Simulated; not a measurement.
# Zr7O16, PBE +U: a self-consistent calculation at fixed positions

Program: an electronic-structure code (development build), plane waves with its own PAW datasets. The cell is a crystal's, with a point defect. It was generated, and needn't be a real material.

## Input

Lengths are in Å, energies in eV and positions fractional. Keys for the starting density, mixing and convergence are left out.

```yaml
crystal:
  lattice:
    - [0.0, 5.16062668, 5.16062668]
    - [5.16062668, 0.0, 5.16062668]
    - [5.16062668, 5.16062668, 0.0]
  atoms:
    - { symbol: Zr, position: [0.0, 0.0, 0.5] }
    - { symbol: Zr, position: [0.0, 0.5, 0.0] }
    - { symbol: Zr, position: [0.0, 0.5, 0.5] }
    - { symbol: Zr, position: [0.5, 0.0, 0.0] }
    - { symbol: Zr, position: [0.5, 0.0, 0.5] }
    - { symbol: Zr, position: [0.5, 0.5, 0.0] }
    - { symbol: Zr, position: [0.5, 0.5, 0.5] }
    - { symbol: O, position: [0.125, 0.125, 0.125], spin: 1.0 }
    - { symbol: O, position: [0.125, 0.125, 0.625] }
    - { symbol: O, position: [0.125, 0.625, 0.125] }
    - { symbol: O, position: [0.125, 0.625, 0.625] }
    - { symbol: O, position: [0.625, 0.125, 0.125] }
    - { symbol: O, position: [0.625, 0.125, 0.625] }
    - { symbol: O, position: [0.625, 0.625, 0.125] }
    - { symbol: O, position: [0.625, 0.625, 0.625] }
    - { symbol: O, position: [0.375, 0.375, 0.375] }
    - { symbol: O, position: [0.375, 0.375, 0.875] }
    - { symbol: O, position: [0.375, 0.875, 0.375] }
    - { symbol: O, position: [0.375, 0.875, 0.875] }
    - { symbol: O, position: [0.875, 0.375, 0.375] }
    - { symbol: O, position: [0.875, 0.375, 0.875] }
    - { symbol: O, position: [0.875, 0.875, 0.375], spin: 1.0 }
    - { symbol: O, position: [0.875, 0.875, 0.875] }
kpoints:
  mp_grid: { grid: [3, 3, 3], shift: [0.0, 0.0, 0.0] }
magnetization:
  spin_polarized: true
scf:
  occupations: { method: fermi_dirac, width: 0.0861 }
hamiltonian:
  pseudopotentials: { kind: paw }
  xc: pbe
  hubbard:
    projectors: all-electron-ortho-atomic
    sites: [{ species: O, l: p, u_eff: 6.43 }]
basis:
  ecutwfc: 420
total_charge: -2
```

## Result

- Free energy: -38329.2308 eV per cell, -1666.4883 eV per atom (its zero depends on the PAW datasets)
- Energy extrapolated to zero smearing: -38329.2303 eV per cell
- Valence electrons: 182
- k-points at the start of the run: 14 (the crystal's symmetry wasn't imposed)
- Spin: collinear
- Total spin moment of the cell: about 2.0 μB

Electrons near each atom are the smooth valence density's integral over a sphere (radii in Å: Zr 1.40, O 0.95). The spheres may overlap, only waves up to 11 Å⁻¹ are summed, and the values aren't ionic charges. The spin moments are the program's own, from other spheres that don't overlap.

| Atom | Electrons | Spin moment, μB |
|---|---|---|
| Zr 1 | 9.95 | 0.00 |
| Zr 2 | 9.96 | -0.01 |
| Zr 3 | 9.96 | -0.01 |
| Zr 4 | 9.96 | -0.01 |
| Zr 5 | 9.96 | -0.01 |
| Zr 6 | 9.97 | -0.02 |
| Zr 7 | 9.95 | 0.00 |
| O 8 | 5.77 | 0.01 |
| O 9 | 5.77 | 0.01 |
| O 10 | 5.57 | 0.80 |
| O 11 | 5.87 | 0.01 |
| O 12 | 5.57 | 0.80 |
| O 13 | 5.87 | 0.01 |
| O 14 | 5.87 | 0.00 |
| O 15 | 5.87 | 0.00 |
| O 16 | 5.88 | 0.03 |
| O 17 | 5.88 | 0.03 |
| O 18 | 5.88 | 0.02 |
| O 19 | 5.76 | 0.07 |
| O 20 | 5.88 | 0.02 |
| O 21 | 5.76 | 0.07 |
| O 22 | 5.77 | 0.08 |
| O 23 | 5.77 | 0.08 |

Long-wave Fourier components of the smooth valence density, as its integral over the cell times exp(-iG·r), in electrons:

| h k l | d, Å | Re | Im |
|---|---|---|---|
| 0 0 1 | 5.959 | -9.44 | 0.33 |
| 0 1 0 | 5.959 | -9.08 | 0.03 |
| 1 0 0 | 5.959 | -9.08 | 0.03 |
| 1 1 1 | 5.959 | -9.44 | -0.33 |
| 0 1 1 | 5.161 | -8.70 | 0.00 |
| 1 0 1 | 5.161 | -8.70 | 0.00 |
| 1 1 0 | 5.161 | -8.70 | -0.57 |
| 0 1 -1 | 3.649 | -6.91 | 0.00 |
| 1 0 -1 | 3.649 | -6.91 | 0.00 |
| 1 1 2 | 3.649 | -7.46 | 0.00 |
| 1 2 1 | 3.649 | -6.91 | 0.00 |
| 1 -1 0 | 3.649 | -6.34 | 0.00 |
| 2 1 1 | 3.649 | -6.91 | 0.00 |
| 0 1 2 | 3.112 | -6.04 | -0.04 |

This state isn't known to be the ground state.
